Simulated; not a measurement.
# Cs2GaAgCl6, PBEsol with spin-orbit coupling: a self-consistent calculation at fixed positions

Program: an electronic-structure code (development build), plane waves with its own PAW datasets. The cell is a known structure type with other elements put in, at an estimated volume. It was generated, and needn't be a real material.

## Input

Lengths are in Å, energies in eV and positions fractional. Keys for the starting density, mixing and convergence are left out.

```yaml
crystal:
  lattice:
    - [0.0, 5.242251, 5.242251]
    - [5.242251, 0.0, 5.242251]
    - [5.242251, 5.242251, 0.0]
  atoms:
    - { symbol: Cs, position: [0.25, 0.25, 0.25] }
    - { symbol: Cs, position: [0.75, 0.75, 0.75] }
    - { symbol: Ga, position: [0.0, 0.0, 0.0] }
    - { symbol: Ag, position: [0.5, 0.5, 0.5] }
    - { symbol: Cl, position: [0.76021, 0.23979, 0.23979] }
    - { symbol: Cl, position: [0.23979, 0.76021, 0.23979] }
    - { symbol: Cl, position: [0.23979, 0.76021, 0.76021] }
    - { symbol: Cl, position: [0.76021, 0.23979, 0.76021] }
    - { symbol: Cl, position: [0.23979, 0.23979, 0.76021] }
    - { symbol: Cl, position: [0.76021, 0.76021, 0.23979] }
kpoints:
  mp_grid: { grid: [3, 3, 3], shift: [0.0, 0.0, 0.0] }
magnetization:
  noncollinear: true
  spin_orbit: true
scf:
  occupations: { method: fermi_dirac }
hamiltonian:
  pseudopotentials: { kind: paw_fr }
  xc: pbesol
basis:
  ecutwfc: 420
```

## Result

- Free energy: -28825.9650 eV per cell, -2882.5965 eV per atom (its zero depends on the PAW datasets)
- Energy extrapolated to zero smearing: -28825.9556 eV per cell
- Valence electrons: 92
- k-points at the start of the run: 4
- Spin: spinor wavefunctions, with every site's spin moment under 0.01 μB

Electrons near each atom are the smooth valence density's integral over a sphere (radii in Å: Cs 1.40, Ga 1.40, Ag 1.40, Cl 1.28). The spheres may overlap, only waves up to 11 Å⁻¹ are summed, and the values aren't ionic charges.

| Atom | Electrons |
|---|---|
| Cs 1 | 6.66 |
| Cs 2 | 6.66 |
| Ga 3 | 11.69 |
| Ag 4 | 17.84 |
| Cl 5 | 6.17 |
| Cl 6 | 6.17 |
| Cl 7 | 6.17 |
| Cl 8 | 6.17 |
| Cl 9 | 6.17 |
| Cl 10 | 6.17 |

Long-wave Fourier components of the smooth valence density, as its integral over the cell times exp(-iG·r), in electrons:

| h k l | d, Å | Re | Im |
|---|---|---|---|
| 0 0 1 | 6.053 | -3.13 | 0.00 |
| 0 1 0 | 6.053 | -3.13 | 0.00 |
| 1 0 0 | 6.053 | -3.13 | 0.00 |
| 1 1 1 | 6.053 | -3.13 | 0.00 |
| 0 1 1 | 5.242 | 26.7 | 0.00 |
| 1 0 1 | 5.242 | 26.7 | 0.00 |
| 1 1 0 | 5.242 | 26.7 | 0.00 |
| 0 1 -1 | 3.707 | 23.7 | 0.00 |
| 1 0 -1 | 3.707 | 23.7 | 0.00 |
| 1 1 2 | 3.707 | 23.7 | 0.00 |
| 1 2 1 | 3.707 | 23.7 | 0.00 |
| 1 -1 0 | 3.707 | 23.7 | 0.00 |
| 2 1 1 | 3.707 | 23.7 | 0.00 |
| 0 1 2 | 3.161 | -4.41 | 0.00 |

This state isn't known to be the ground state.
